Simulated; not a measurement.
# Eu2K2S4, PBE: a self-consistent calculation at fixed positions

Program: an electronic-structure code (development build), plane waves with its own PAW datasets. The cell matches entry 2105800 of the Crystallography Open Database, at 1.015 times its volume per atom.

## Input

Lengths are in Å, energies in eV and positions fractional. Keys for the starting density, mixing and convergence are left out.

```yaml
crystal:
  lattice:
    - [0.0, 2.37791527, 14.62047439]
    - [-2.05933428, -1.18895763, 14.62047439]
    - [2.05933428, -1.18895763, 14.62047439]
  atoms:
    - { symbol: Eu, position: [0.25, 0.25, 0.25] }
    - { symbol: Eu, position: [0.75, 0.75, 0.75] }
    - { symbol: K, position: [0.0, 0.0, 0.0] }
    - { symbol: K, position: [0.5, 0.5, 0.5] }
    - { symbol: S, position: [0.11768, 0.11768, 0.11768] }
    - { symbol: S, position: [0.61768, 0.61768, 0.61768] }
    - { symbol: S, position: [0.38232, 0.38232, 0.38232] }
    - { symbol: S, position: [0.88232, 0.88232, 0.88232] }
kpoints:
  mp_grid: { grid: [5, 5, 5], shift: [0.5, 0.5, 0.5] }
magnetization:
  spin_polarized: true
scf:
  occupations: { method: fermi_dirac, width: 0.0119 }
hamiltonian:
  pseudopotentials: { kind: paw }
  xc: pbe
basis:
  ecutwfc: 420
```

## Result

- Free energy: -24229.8000 eV per cell, -3028.7250 eV per atom (its zero depends on the PAW datasets)
- Energy extrapolated to zero smearing: -24229.7964 eV per cell
- Valence electrons: 76
- k-points at the start of the run: 19
- Spin: collinear
- Total spin moment of the cell: about 12.0 μB

Electrons near each atom are the smooth valence density's integral over a sphere (radii in Å: Eu 1.40, K 1.40, S 1.32). The spheres may overlap, only waves up to 11 Å⁻¹ are summed, and the values aren't ionic charges. The spin moments are the program's own, from other spheres that don't overlap.

| Atom | Electrons | Spin moment, μB |
|---|---|---|
| Eu 1 | 14.73 | 6.32 |
| Eu 2 | 14.73 | 6.32 |
| K 3 | 7.85 | -0.01 |
| K 4 | 7.85 | -0.01 |
| S 5 | 5.34 | -0.18 |
| S 6 | 5.34 | -0.18 |
| S 7 | 5.34 | -0.18 |
| S 8 | 5.34 | -0.18 |

Long-wave Fourier components of the smooth valence density, as its integral over the cell times exp(-iG·r), in electrons:

| h k l | d, Å | Re | Im |
|---|---|---|---|
| 2 2 2 | 7.310 | -20.1 | 0.00 |
| 4 4 4 | 3.655 | 22.0 | 0.00 |
| 0 1 1 | 3.521 | -9.00 | 0.00 |
| 1 0 1 | 3.521 | -9.00 | 0.00 |
| 1 1 0 | 3.521 | -9.00 | 0.00 |
| 1 1 2 | 3.392 | 19.7 | 0.00 |
| 1 2 1 | 3.392 | 19.7 | 0.00 |
| 2 1 1 | 3.392 | 19.7 | 0.00 |
| 2 3 3 | 2.990 | 39.3 | 0.00 |
| 3 3 2 | 2.990 | 39.3 | 0.00 |
| 3 2 3 | 2.990 | 39.3 | 0.00 |
| 3 4 3 | 2.767 | -4.44 | 0.00 |
| 3 3 4 | 2.767 | -4.44 | 0.00 |
| 4 3 3 | 2.767 | -4.44 | 0.00 |

This state isn't known to be the ground state.
